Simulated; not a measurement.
# AgSb2C12, r2SCAN: a self-consistent calculation at fixed positions

Program: an electronic-structure code (development build), plane waves with its own PAW datasets. The cell is a known structure type with other elements put in, at an estimated volume. It was generated, and needn't be a real material.

## Input

Lengths are in Å, energies in eV and positions fractional. Keys for the starting density, mixing and convergence are left out.

```yaml
crystal:
  lattice:
    - [4.850267, 0.0, 0.0]
    - [2.121853, 4.611115, 0.0]
    - [0.139408, 2.139911, 7.863783]
  atoms:
    - { symbol: Ag, position: [0.5, 0.5, 0.5] }
    - { symbol: Sb, position: [0.73221, 0.01298, 0.234] }
    - { symbol: Sb, position: [0.26779, 0.98702, 0.766] }
    - { symbol: C, position: [0.3479, 0.2279, 0.2258] }
    - { symbol: C, position: [0.6521, 0.7721, 0.7742] }
    - { symbol: C, position: [0.7739, 0.2253, 0.3719] }
    - { symbol: C, position: [0.2261, 0.7747, 0.6281] }
    - { symbol: C, position: [0.6906, 0.773, 0.1338] }
    - { symbol: C, position: [0.3094, 0.227, 0.8662] }
    - { symbol: C, position: [0.7935, 0.2401, 0.0606] }
    - { symbol: C, position: [0.2065, 0.7599, 0.9394] }
    - { symbol: C, position: [0.6922, 0.7728, 0.431] }
    - { symbol: C, position: [0.3078, 0.2272, 0.569] }
    - { symbol: C, position: [0.1209, 0.792, 0.2899] }
    - { symbol: C, position: [0.8791, 0.208, 0.7101] }
kpoints:
  mp_grid: { grid: [4, 4, 3], shift: [0.0, 0.0, 0.5] }
magnetization:
  spin_polarized: false
scf:
  occupations: { method: fermi_dirac }
  lower_state_search: "off"
hamiltonian:
  pseudopotentials: { kind: paw }
  xc: r2scan
total_charge: 1
basis:
  ecutwfc: 500
```

## Result

- Free energy: -23537.0540 eV per cell, -1569.1369 eV per atom (its zero depends on the PAW datasets)
- Energy extrapolated to zero smearing: -23536.9028 eV per cell
- Valence electrons: 96
- k-points at the start of the run: 26
- Spin: not polarised

Electrons near each atom are the smooth valence density's integral over a sphere (radii in Å: Ag 1.40, Sb 1.40, C 1.06). The spheres may overlap, only waves up to 11 Å⁻¹ are summed, and the values aren't ionic charges.

| Atom | Electrons |
|---|---|
| Ag 1 | 19.00 |
| Sb 2 | 16.54 |
| Sb 3 | 16.54 |
| C 4 | 3.57 |
| C 5 | 3.57 |
| C 6 | 3.69 |
| C 7 | 3.69 |
| C 8 | 3.60 |
| C 9 | 3.60 |
| C 10 | 3.58 |
| C 11 | 3.58 |
| C 12 | 3.71 |
| C 13 | 3.71 |
| C 14 | 3.63 |
| C 15 | 3.63 |

Long-wave Fourier components of the smooth valence density, as its integral over the cell times exp(-iG·r), in electrons:

| h k l | d, Å | Re | Im |
|---|---|---|---|
| 0 0 1 | 7.864 | -15.6 | 0.00 |
| 0 1 0 | 4.449 | 12.6 | 0.00 |
| 0 1 1 | 4.399 | 15.0 | 0.00 |
| 1 0 0 | 4.385 | -18.6 | 0.00 |
| 1 1 0 | 4.126 | 14.2 | 0.00 |
| 1 0 -1 | 3.999 | -10.8 | 0.00 |
| 0 0 2 | 3.932 | -9.59 | 0.00 |
| 1 1 1 | 3.906 | 10.4 | 0.00 |
| 1 0 1 | 3.681 | 37.4 | 0.00 |
| 0 1 -1 | 3.499 | 16.4 | 0.00 |
| 1 1 -1 | 3.444 | -35.7 | 0.00 |
| 0 1 2 | 3.426 | -35.3 | 0.00 |
| 1 1 2 | 3.091 | 16.4 | 0.00 |
| 1 0 -2 | 3.080 | -14.5 | 0.00 |

This state isn't known to be the ground state.
